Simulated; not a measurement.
# In, PBE with spin-orbit coupling: a self-consistent calculation at fixed positions

Program: an electronic-structure code (development build), plane waves with its own PAW datasets. The cell matches entry 1539140 of the Crystallography Open Database, at 1.031 times its volume per atom.

## Input

Lengths are in Å, energies in eV and positions fractional. Keys for the starting density, mixing and convergence are left out.

```yaml
crystal:
  lattice:
    - [-1.40876484, 1.40876484, 2.16853506]
    - [1.40876484, -1.40876484, 2.16853506]
    - [1.40876484, 1.40876484, -2.16853506]
  atoms:
    - { symbol: In, position: [0.0, 0.0, 0.0] }
kpoints:
  mp_grid: { grid: [7, 7, 9], shift: [0.0, 0.0, 0.5] }
magnetization:
  noncollinear: true
  spin_orbit: true
scf:
  occupations: { method: fermi_dirac }
hamiltonian:
  pseudopotentials: { kind: paw_fr }
  xc: pbe
basis:
  ecutwfc: 420
```

## Result

- Free energy: -5598.6922 eV per cell, -5598.6922 eV per atom (its zero depends on the PAW datasets)
- Energy extrapolated to zero smearing: -5598.6867 eV per cell
- Valence electrons: 13
- k-points at the start of the run: 128
- Spin: spinor wavefunctions, with every site's spin moment under 0.01 μB

Electrons near each atom are the smooth valence density's integral over a sphere (radii in Å: In 1.40). The spheres may overlap, only waves up to 11 Å⁻¹ are summed, and the values aren't ionic charges.

| Atom | Electrons |
|---|---|
| In 1 | 11.87 |

Long-wave Fourier components of the smooth valence density, as its integral over the cell times exp(-iG·r), in electrons:

| h k l | d, Å | Re | Im |
|---|---|---|---|
| 0 1 0 | 2.363 | 5.89 | 0.00 |
| 0 1 -1 | 2.363 | 5.89 | 0.00 |
| 1 0 0 | 2.363 | 5.89 | 0.00 |
| 1 0 -1 | 2.363 | 5.89 | 0.00 |
| 1 1 -1 | 2.168 | 5.28 | 0.00 |
| 0 0 1 | 1.992 | 4.66 | 0.00 |
| 1 -1 0 | 1.992 | 4.65 | 0.00 |
| 0 2 -1 | 1.467 | 2.68 | 0.00 |
| 1 1 0 | 1.467 | 2.68 | 0.00 |
| 1 1 -2 | 1.467 | 2.68 | 0.00 |
| 2 0 -1 | 1.467 | 2.68 | 0.00 |
| 1 -1 1 | 1.409 | 2.45 | 0.00 |
| 1 -1 -1 | 1.409 | 2.45 | 0.00 |
| 1 2 -2 | 1.286 | 1.90 | 0.00 |

This state isn't known to be the ground state.
